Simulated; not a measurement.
# NiCa2N2, PBEsol +U: a self-consistent calculation at fixed positions

Program: an electronic-structure code (development build), plane waves with its own PAW datasets. The cell is a slab in vacuum. It was generated, and needn't be a real material.

## Input

Lengths are in Å, energies in eV and positions fractional. Keys for the starting density, mixing and convergence are left out.

```yaml
crystal:
  lattice:
    - [3.635814, 0.0, 0.0]
    - [1.813938, -6.437097, 0.0]
    - [0.0, 0.0, 19.94389453]
  atoms:
    - { symbol: Ni, position: [0.975324, 0.013814, 0.4261956] }
    - { symbol: Ca, position: [0.313879, 0.369614, 0.48844237] }
    - { symbol: Ca, position: [0.612869, 0.803454, 0.53467229] }
    - { symbol: "N", position: [0.115393, 0.743702, 0.44967164] }
    - { symbol: "N", position: [0.772707, 0.429508, 0.57380441] }
kpoints:
  mp_grid: { grid: [5, 3, 1], shift: [0.5, 0.5, 0.0] }
magnetization:
  spin_polarized: true
scf:
  occupations: { method: fermi_dirac }
hamiltonian:
  pseudopotentials: { kind: paw }
  xc: pbesol
  hubbard:
    projectors: all-electron-ortho-atomic
    sites: [{ species: Ni, l: d, u_eff: 2.19 }]
efield:
  axis: 3
  dipole_correction: true
  amplitude: 0.296
basis:
  ecutwfc: 420
```

## Result

- Free energy: -10144.3172 eV per cell, -2028.8634 eV per atom (its zero depends on the PAW datasets)
- Energy extrapolated to zero smearing: -10144.2510 eV per cell
- Valence electrons: 48
- k-points at the start of the run: 8
- Spin: collinear
- Total spin moment of the cell: about 2.6 μB

Electrons near each atom are the smooth valence density's integral over a sphere (radii in Å: Ni 1.38, Ca 1.40, N 1.02). The spheres may overlap, only waves up to 11 Å⁻¹ are summed, and the values aren't ionic charges. The spin moments are the program's own, from other spheres that don't overlap.

| Atom | Electrons | Spin moment, μB |
|---|---|---|
| Ni 1 | 17.55 | 0.78 |
| Ca 2 | 8.46 | 0.00 |
| Ca 3 | 8.46 | 0.02 |
| N 4 | 4.62 | 0.40 |
| N 5 | 4.37 | 1.06 |

Eigenvalues of the Hubbard occupation matrices (spin up; spin down):

- Ni 1 3d: 0.90 0.97 0.98 0.99 0.99; 0.48 0.76 0.81 0.97 0.97

Long-wave Fourier components of the smooth valence density, as its integral over the cell times exp(-iG·r), in electrons:

| h k l | d, Å | Re | Im |
|---|---|---|---|
| 0 0 1 | 19.944 | -44.5 | -5.96 |
| 0 0 2 | 9.972 | 34.9 | 10.5 |
| 0 0 3 | 6.648 | -21.7 | -12.5 |
| 0 1 0 | 6.437 | 9.08 | 3.01 |
| 0 1 1 | 6.126 | -7.96 | -11.4 |
| 0 1 -1 | 6.126 | -7.56 | 5.47 |
| 0 1 2 | 5.408 | 4.70 | 17.3 |
| 0 1 -2 | 5.408 | 3.59 | -11.8 |
| 0 0 4 | 4.986 | 8.10 | 11.8 |
| 0 1 3 | 4.625 | -0.28 | -19.1 |
| 0 1 -3 | 4.625 | 2.03 | 14.6 |
| 0 0 5 | 3.989 | 3.23 | -8.64 |
| 0 1 4 | 3.942 | -4.11 | 16.5 |
| 0 1 -4 | 3.942 | -8.05 | -13.5 |

This state isn't known to be the ground state.
